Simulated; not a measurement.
# Bi4Co6S4, PBE +U: a self-consistent calculation at fixed positions

Program: an electronic-structure code (development build), plane waves with its own PAW datasets. The cell is a known structure type with other elements put in, at an estimated volume. It was generated, and needn't be a real material.

## Input

Lengths are in Å, energies in eV and positions fractional. Keys for the starting density, mixing and convergence are left out.

```yaml
crystal:
  lattice:
    - [-4.118043, 4.118043, 4.118043]
    - [4.118043, -4.118043, 4.118043]
    - [4.118043, 4.118043, -4.118043]
  atoms:
    - { symbol: Bi, position: [0.5, 0.0, 0.4864] }
    - { symbol: Bi, position: [0.0136, 0.0136, 0.0136] }
    - { symbol: Bi, position: [0.0, 0.4864, 0.5] }
    - { symbol: Bi, position: [0.4864, 0.5, 0.0] }
    - { symbol: Co, position: [0.25, 0.5367, 0.2867] }
    - { symbol: Co, position: [0.75, 0.9633, 0.2133] }
    - { symbol: Co, position: [0.2867, 0.25, 0.5367] }
    - { symbol: Co, position: [0.2133, 0.75, 0.9633] }
    - { symbol: Co, position: [0.5367, 0.2867, 0.25] }
    - { symbol: Co, position: [0.9633, 0.2133, 0.75] }
    - { symbol: S, position: [0.9484, 0.5, 0.0] }
    - { symbol: S, position: [0.0, 0.9484, 0.5] }
    - { symbol: S, position: [0.5516, 0.5516, 0.5516] }
    - { symbol: S, position: [0.5, 0.0, 0.9484] }
kpoints:
  mp_grid: { grid: [3, 3, 3], shift: [0.0, 0.0, 0.0] }
magnetization:
  spin_polarized: false
scf:
  occupations: { method: fermi_dirac }
  lower_state_search: "off"
hamiltonian:
  pseudopotentials: { kind: paw }
  xc: pbe
  hubbard:
    projectors: all-electron-ortho-atomic
    sites: [{ species: Co, l: d, u: 4.47, j: 0.73 }]
basis:
  ecutwfc: 420
```

## Result

- Free energy: -83936.2213 eV per cell, -5995.4444 eV per atom (its zero depends on the PAW datasets)
- Energy extrapolated to zero smearing: -83936.0598 eV per cell
- Valence electrons: 186
- k-points at the start of the run: 4
- Spin: not polarised

Electrons near each atom are the smooth valence density's integral over a sphere (radii in Å: Bi 1.40, Co 1.39, S 1.32). The spheres may overlap, only waves up to 11 Å⁻¹ are summed, and the values aren't ionic charges.

| Atom | Electrons |
|---|---|
| Bi 1 | 12.74 |
| Bi 2 | 12.74 |
| Bi 3 | 12.74 |
| Bi 4 | 12.74 |
| Co 5 | 16.69 |
| Co 6 | 16.69 |
| Co 7 | 16.69 |
| Co 8 | 16.69 |
| Co 9 | 16.69 |
| Co 10 | 16.69 |
| S 11 | 5.34 |
| S 12 | 5.34 |
| S 13 | 5.34 |
| S 14 | 5.34 |

Eigenvalues of the Hubbard occupation matrices (for one spin):

- Co 5 3d: 0.53 0.65 0.93 0.95 0.95
- Co 6 3d: 0.53 0.65 0.93 0.95 0.95
- Co 7 3d: 0.53 0.65 0.93 0.95 0.95
- Co 8 3d: 0.53 0.65 0.93 0.95 0.95
- Co 9 3d: 0.53 0.65 0.93 0.95 0.95
- Co 10 3d: 0.53 0.65 0.93 0.95 0.95

Long-wave Fourier components of the smooth valence density, as its integral over the cell times exp(-iG·r), in electrons:

| h k l | d, Å | Re | Im |
|---|---|---|---|
| 0 0 1 | 5.824 | 0.00 | -22.2 |
| 0 1 0 | 5.824 | 0.00 | -22.2 |
| 0 1 -1 | 5.824 | 0.00 | 22.2 |
| 1 0 0 | 5.824 | 0.00 | -22.2 |
| 1 0 -1 | 5.824 | 0.00 | -22.2 |
| 1 -1 0 | 5.824 | 0.00 | 22.2 |
| 1 1 -1 | 4.118 | 0.60 | 0.00 |
| 1 -1 1 | 4.118 | 0.60 | 0.00 |
| 1 -1 -1 | 4.118 | 0.60 | 0.00 |
| 0 1 1 | 3.362 | 11.2 | 28.7 |
| 0 1 -2 | 3.362 | 11.2 | 28.7 |
| 0 2 -1 | 3.362 | -11.2 | 28.7 |
| 1 0 1 | 3.362 | 11.2 | 28.7 |
| 1 0 -2 | 3.362 | -11.2 | -28.7 |

This state isn't known to be the ground state.
